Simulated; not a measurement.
# SrS2Nd, PBE: a self-consistent calculation at fixed positions

Program: an electronic-structure code (development build), plane waves with its own PAW datasets. The cell is a known structure type with other elements put in, then strained and with its atoms displaced. It was generated, and needn't be a real material.

## Input

Lengths are in Å, energies in eV and positions fractional. Keys for the starting density, mixing and convergence are left out.

```yaml
crystal:
  lattice:
    - [4.21813, 0.009485, -0.077707]
    - [-2.100851, 3.547724, 0.029064]
    - [-2.237082, 1.160388, 7.31394]
  atoms:
    - { symbol: Sr, position: [0.974606, 0.972839, 0.980087] }
    - { symbol: S, position: [0.257319, 0.7576, 0.761397] }
    - { symbol: S, position: [0.725643, 0.228891, 0.234807] }
    - { symbol: Nd, position: [0.52404, 0.520222, 0.49692] }
kpoints:
  mp_grid: { grid: [5, 5, 3], shift: [0.5, 0.5, 0.5] }
magnetization:
  spin_polarized: false
scf:
  occupations: { method: fermi_dirac }
  lower_state_search: "off"
hamiltonian:
  pseudopotentials: { kind: paw }
  xc: pbe
basis:
  ecutwfc: 420
```

## Result

- Free energy: -12685.6022 eV per cell, -3171.4005 eV per atom (its zero depends on the PAW datasets)
- Energy extrapolated to zero smearing: -12685.2538 eV per cell
- Valence electrons: 36
- k-points at the start of the run: 38
- Spin: not polarised

Electrons near each atom are the smooth valence density's integral over a sphere (radii in Å: Sr 1.40, S 1.32, Nd 1.40). The spheres may overlap, only waves up to 11 Å⁻¹ are summed, and the values aren't ionic charges.

| Atom | Electrons |
|---|---|
| Sr 1 | 8.09 |
| S 2 | 5.37 |
| S 3 | 5.32 |
| Nd 4 | 11.46 |

Long-wave Fourier components of the smooth valence density, as its integral over the cell times exp(-iG·r), in electrons:

| h k l | d, Å | Re | Im |
|---|---|---|---|
| 0 0 1 | 7.275 | -2.67 | 0.82 |
| 0 0 2 | 3.637 | 6.54 | 1.54 |
| 1 -1 -1 | 3.587 | -2.93 | -0.42 |
| 1 0 0 | 3.564 | -3.02 | 2.05 |
| 0 1 0 | 3.509 | -1.70 | 1.96 |
| 1 0 -1 | 3.482 | 6.35 | -1.42 |
| 1 -1 0 | 3.406 | 6.39 | -0.31 |
| 0 1 1 | 3.373 | 6.20 | 0.39 |
| 1 -1 -2 | 3.056 | 16.8 | -1.70 |
| 0 1 -1 | 2.984 | 16.4 | -0.56 |
| 1 0 1 | 2.978 | 16.1 | 0.76 |
| 1 0 -2 | 2.840 | -2.06 | 0.78 |
| 0 1 2 | 2.748 | -3.22 | 2.16 |
| 1 -1 1 | 2.748 | -2.17 | 0.48 |

This state isn't known to be the ground state.
